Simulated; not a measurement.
# YCFe2O5, PBE: a self-consistent calculation at fixed positions

Program: an electronic-structure code (development build), plane waves with its own PAW datasets. The cell is a known structure type with other elements put in, at an estimated volume. It was generated, and needn't be a real material.

## Input

Lengths are in Å, energies in eV and positions fractional. Keys for the starting density, mixing and convergence are left out.

```yaml
crystal:
  lattice:
    - [3.603647, 0.0, 0.0]
    - [0.0, 3.590229, 0.0]
    - [0.0, 0.0, 6.936568]
  atoms:
    - { symbol: "Y", position: [0.0, 0.0, 0.5] }
    - { symbol: C, position: [0.0, 0.0, 0.0] }
    - { symbol: Fe, position: [0.5, 0.5, 0.26414] }
    - { symbol: Fe, position: [0.5, 0.5, 0.73586] }
    - { symbol: O, position: [0.5, 0.5, 0.0] }
    - { symbol: O, position: [0.5, 0.0, 0.314] }
    - { symbol: O, position: [0.5, 0.0, 0.686] }
    - { symbol: O, position: [0.0, 0.5, 0.3125] }
    - { symbol: O, position: [0.0, 0.5, 0.6875] }
kpoints:
  mp_grid: { grid: [5, 5, 3], shift: [0.5, 0.0, 0.0] }
magnetization:
  spin_polarized: false
scf:
  occupations: { method: fermi_dirac }
  lower_state_search: "off"
hamiltonian:
  pseudopotentials: { kind: paw }
  xc: pbe
basis:
  ecutwfc: 420
```

## Result

- Free energy: -15890.3994 eV per cell, -1765.5999 eV per atom (its zero depends on the PAW datasets)
- Energy extrapolated to zero smearing: -15890.2090 eV per cell
- Valence electrons: 77
- k-points at the start of the run: 18
- Spin: not polarised

Electrons near each atom are the smooth valence density's integral over a sphere (radii in Å: Y 1.40, C 1.06, Fe 1.40, O 0.95). The spheres may overlap, only waves up to 11 Å⁻¹ are summed, and the values aren't ionic charges.

| Atom | Electrons |
|---|---|
| Y 1 | 9.53 |
| C 2 | 2.83 |
| Fe 3 | 17.42 |
| Fe 4 | 17.42 |
| O 5 | 5.54 |
| O 6 | 5.82 |
| O 7 | 5.82 |
| O 8 | 5.82 |
| O 9 | 5.82 |

Long-wave Fourier components of the smooth valence density, as its integral over the cell times exp(-iG·r), in electrons:

| h k l | d, Å | Re | Im |
|---|---|---|---|
| 0 0 1 | 6.937 | -11.5 | 0.00 |
| 1 0 0 | 3.604 | -20.6 | 0.00 |
| 0 1 0 | 3.590 | -20.6 | 0.00 |
| 0 0 2 | 3.468 | -24.1 | 0.00 |
| 1 0 1 | 3.198 | -5.90 | 0.00 |
| 1 0 -1 | 3.198 | -5.90 | 0.00 |
| 0 1 1 | 3.188 | -6.05 | 0.00 |
| 0 1 -1 | 3.188 | -6.05 | 0.00 |
| 1 1 0 | 2.543 | 14.4 | 0.00 |
| 1 -1 0 | 2.543 | 14.4 | 0.00 |
| 1 0 2 | 2.499 | 21.7 | 0.00 |
| 1 0 -2 | 2.499 | 21.7 | 0.00 |
| 0 1 2 | 2.494 | 21.9 | 0.00 |
| 0 1 -2 | 2.494 | 21.9 | 0.00 |

This state isn't known to be the ground state.
